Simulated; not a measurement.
# C8Ca4, r2SCAN: a self-consistent calculation at fixed positions

Program: an electronic-structure code (development build), plane waves with its own PAW datasets. The cell is strained, with displaced atoms. It was generated, and needn't be a real material.

## Input

Lengths are in Å, energies in eV and positions fractional. Keys for the starting density, mixing and convergence are left out.

```yaml
crystal:
  lattice:
    - [4.32039223, 6.06208633, -0.00709459]
    - [4.29596119, -6.05974718, 0.00454693]
    - [0.1771215, 0.24283445, -4.02183651]
  atoms:
    - { symbol: C, position: [0.31432309, 0.04997817, 0.81601269] }
    - { symbol: C, position: [0.69603564, 0.94834064, 0.18921794] }
    - { symbol: Ca, position: [0.51649751, 0.23888231, 0.30500538] }
    - { symbol: Ca, position: [0.49222942, 0.77697814, 0.71977461] }
    - { symbol: Ca, position: [0.97966455, 0.75814306, 0.22029104] }
    - { symbol: Ca, position: [0.01603939, 0.22768609, 0.79406692] }
    - { symbol: C, position: [0.18494795, 0.94030071, 0.69292896] }
    - { symbol: C, position: [0.81146433, 0.05533408, 0.32286275] }
    - { symbol: C, position: [0.75815067, 0.43757672, 0.68024933] }
    - { symbol: C, position: [0.25656777, 0.57028226, 0.3016916] }
    - { symbol: C, position: [0.75267272, 0.57511555, 0.82153371] }
    - { symbol: C, position: [0.24349048, 0.42843605, 0.19395289] }
kpoints:
  mp_grid: { grid: [3, 3, 5], shift: [0.5, 0.5, 0.5] }
magnetization:
  spin_polarized: false
scf:
  occupations: { method: fermi_dirac }
  lower_state_search: "off"
hamiltonian:
  pseudopotentials: { kind: paw }
  xc: r2scan
basis:
  ecutwfc: 500
```

## Result

- Free energy: -9297.7279 eV per cell, -774.8107 eV per atom (its zero depends on the PAW datasets)
- Energy extrapolated to zero smearing: -9297.7279 eV per cell
- Valence electrons: 72
- k-points at the start of the run: 23
- Spin: not polarised

Electrons near each atom are the smooth valence density's integral over a sphere (radii in Å: C 1.06, Ca 1.40). The spheres may overlap, only waves up to 11 Å⁻¹ are summed, and the values aren't ionic charges.

| Atom | Electrons |
|---|---|
| C 1 | 4.46 |
| C 2 | 4.61 |
| Ca 3 | 8.33 |
| Ca 4 | 8.34 |
| Ca 5 | 8.35 |
| Ca 6 | 8.35 |
| C 7 | 4.46 |
| C 8 | 4.61 |
| C 9 | 4.44 |
| C 10 | 4.60 |
| C 11 | 4.45 |
| C 12 | 4.62 |

Long-wave Fourier components of the smooth valence density, as its integral over the cell times exp(-iG·r), in electrons:

| h k l | d, Å | Re | Im |
|---|---|---|---|
| 0 1 0 | 7.015 | 4.23 | 0.36 |
| 1 0 0 | 7.013 | 0.39 | 0.80 |
| 1 -1 0 | 6.050 | 0.17 | 0.03 |
| 1 1 0 | 4.304 | -1.02 | 0.09 |
| 0 0 1 | 4.021 | -0.41 | -0.10 |
| 1 -2 0 | 3.653 | -0.57 | 1.66 |
| 2 -1 0 | 3.651 | 7.74 | 0.06 |
| 1 0 1 | 3.601 | 5.78 | -0.81 |
| 0 2 0 | 3.508 | -9.02 | 0.02 |
| 2 0 0 | 3.506 | 5.39 | 0.22 |
| 0 1 1 | 3.490 | -0.31 | 2.10 |
| 0 1 -1 | 3.488 | 0.09 | -0.71 |
| 1 -1 1 | 3.448 | -0.90 | 0.99 |
| 1 0 -1 | 3.386 | 2.81 | -0.26 |

This state isn't known to be the ground state.
